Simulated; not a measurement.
# Sn3GeS16Cu8Zn4, r2SCAN: a self-consistent calculation at fixed positions

Program: an electronic-structure code (development build), plane waves with its own PAW datasets. The cell is a crystal's, with a point defect. It was generated, and needn't be a real material.

## Input

Lengths are in Å, energies in eV and positions fractional. Keys for the starting density, mixing and convergence are left out.

```yaml
crystal:
  lattice:
    - [2.717043, 8.311074, 5.555312]
    - [8.27872, -2.799383, 5.534985]
    - [2.736621, 2.745377, -5.527534]
  atoms:
    - { symbol: Sn, position: [0.2772, 0.111896, 0.380064] }
    - { symbol: Sn, position: [0.248064, 0.613275, 0.87591] }
    - { symbol: Sn, position: [0.731866, 0.368224, 0.085393] }
    - { symbol: Ge, position: [0.765563, 0.851482, 0.625894] }
    - { symbol: S, position: [0.324698, 0.146604, 0.732534] }
    - { symbol: S, position: [0.32241, 0.661235, 0.244878] }
    - { symbol: S, position: [0.809647, 0.445981, 0.484661] }
    - { symbol: S, position: [0.830143, 0.879969, 0.969833] }
    - { symbol: S, position: [0.180545, 0.334313, 0.287291] }
    - { symbol: S, position: [0.207232, 0.856588, 0.747229] }
    - { symbol: S, position: [0.678845, 0.107072, 0.543266] }
    - { symbol: S, position: [0.670323, 0.590171, 0.02216] }
    - { symbol: S, position: [0.057194, 0.029307, 0.389673] }
    - { symbol: S, position: [0.045099, 0.54273, 0.829542] }
    - { symbol: S, position: [0.556233, 0.282179, 0.097433] }
    - { symbol: S, position: [0.533681, 0.805768, 0.611278] }
    - { symbol: S, position: [0.466439, 0.448926, 0.657983] }
    - { symbol: S, position: [0.462312, 0.005781, 0.162515] }
    - { symbol: S, position: [0.97247, 0.204203, 0.895496] }
    - { symbol: S, position: [0.939737, 0.706589, 0.398444] }
    - { symbol: Cu, position: [0.385608, 0.431861, 0.280683] }
    - { symbol: Cu, position: [0.374335, 0.945229, 0.845974] }
    - { symbol: Cu, position: [0.88415, 0.178373, 0.620146] }
    - { symbol: Cu, position: [0.860173, 0.69994, 0.063462] }
    - { symbol: Cu, position: [0.118284, 0.310985, 0.961233] }
    - { symbol: Cu, position: [0.129439, 0.839328, 0.457965] }
    - { symbol: Cu, position: [0.614387, 0.092516, 0.236121] }
    - { symbol: Cu, position: [0.650993, 0.568088, 0.69134] }
    - { symbol: Zn, position: [0.986857, 0.986117, 0.983392] }
    - { symbol: Zn, position: [0.020453, 0.498607, 0.49316] }
    - { symbol: Zn, position: [0.511244, 0.245839, 0.75912] }
    - { symbol: Zn, position: [0.506796, 0.710827, 0.229592] }
kpoints:
  mp_grid: { grid: [2, 2, 3], shift: [0.5, 0.5, 0.0] }
magnetization:
  spin_polarized: false
scf:
  occupations: { method: fermi_dirac }
  lower_state_search: "off"
hamiltonian:
  pseudopotentials: { kind: paw }
  xc: r2scan
basis:
  ecutwfc: 500
```

## Result

- Free energy: -103274.7622 eV per cell, -3227.3363 eV per atom (its zero depends on the PAW datasets)
- Energy extrapolated to zero smearing: -103274.6980 eV per cell
- Valence electrons: 352
- k-points at the start of the run: 6
- Spin: not polarised

Electrons near each atom are the smooth valence density's integral over a sphere (radii in Å: Sn 1.40, Ge 1.40, S 1.32, Cu 1.40, Zn 1.40). The spheres may overlap, only waves up to 11 Å⁻¹ are summed, and the values aren't ionic charges.

| Atom | Electrons |
|---|---|
| Sn 1 | 12.34 |
| Sn 2 | 12.12 |
| Sn 3 | 12.31 |
| Ge 4 | 12.69 |
| S 5 | 5.43 |
| S 6 | 5.47 |
| S 7 | 5.42 |
| S 8 | 5.58 |
| S 9 | 5.47 |
| S 10 | 5.45 |
| S 11 | 5.43 |
| S 12 | 5.65 |
| S 13 | 5.45 |
| S 14 | 5.42 |
| S 15 | 5.67 |
| S 16 | 5.27 |
| S 17 | 5.31 |
| S 18 | 5.67 |
| S 19 | 5.60 |
| S 20 | 5.37 |
| Cu 21 | 18.53 |
| Cu 22 | 18.83 |
| Cu 23 | 18.68 |
| Cu 24 | 18.75 |
| Cu 25 | 18.67 |
| Cu 26 | 18.96 |
| Cu 27 | 18.98 |
| Cu 28 | 18.78 |
| Zn 29 | 11.17 |
| Zn 30 | 11.59 |
| Zn 31 | 11.59 |
| Zn 32 | 11.55 |

Long-wave Fourier components of the smooth valence density, as its integral over the cell times exp(-iG·r), in electrons:

| h k l | d, Å | Re | Im |
|---|---|---|---|
| 1 0 0 | 9.928 | -3.84 | 3.28 |
| 0 1 0 | 9.663 | 1.89 | -3.17 |
| 1 1 0 | 8.191 | -1.10 | 0.33 |
| 0 0 1 | 6.568 | 5.39 | 7.64 |
| 0 1 -1 | 6.131 | -6.03 | -10.7 |
| 1 -1 0 | 6.107 | 8.91 | -15.6 |
| 1 0 1 | 5.636 | -12.4 | 15.5 |
| 1 1 -1 | 5.535 | -53.8 | -7.43 |
| 1 0 -1 | 5.333 | 4.89 | -13.7 |
| 2 1 0 | 5.039 | -4.92 | -3.70 |
| 2 0 0 | 4.964 | 2.26 | -0.01 |
| 1 -1 1 | 4.947 | 1.96 | 2.40 |
| 1 2 0 | 4.934 | 8.52 | -0.79 |
| 0 1 1 | 4.928 | -13.9 | 1.62 |

This state isn't known to be the ground state.
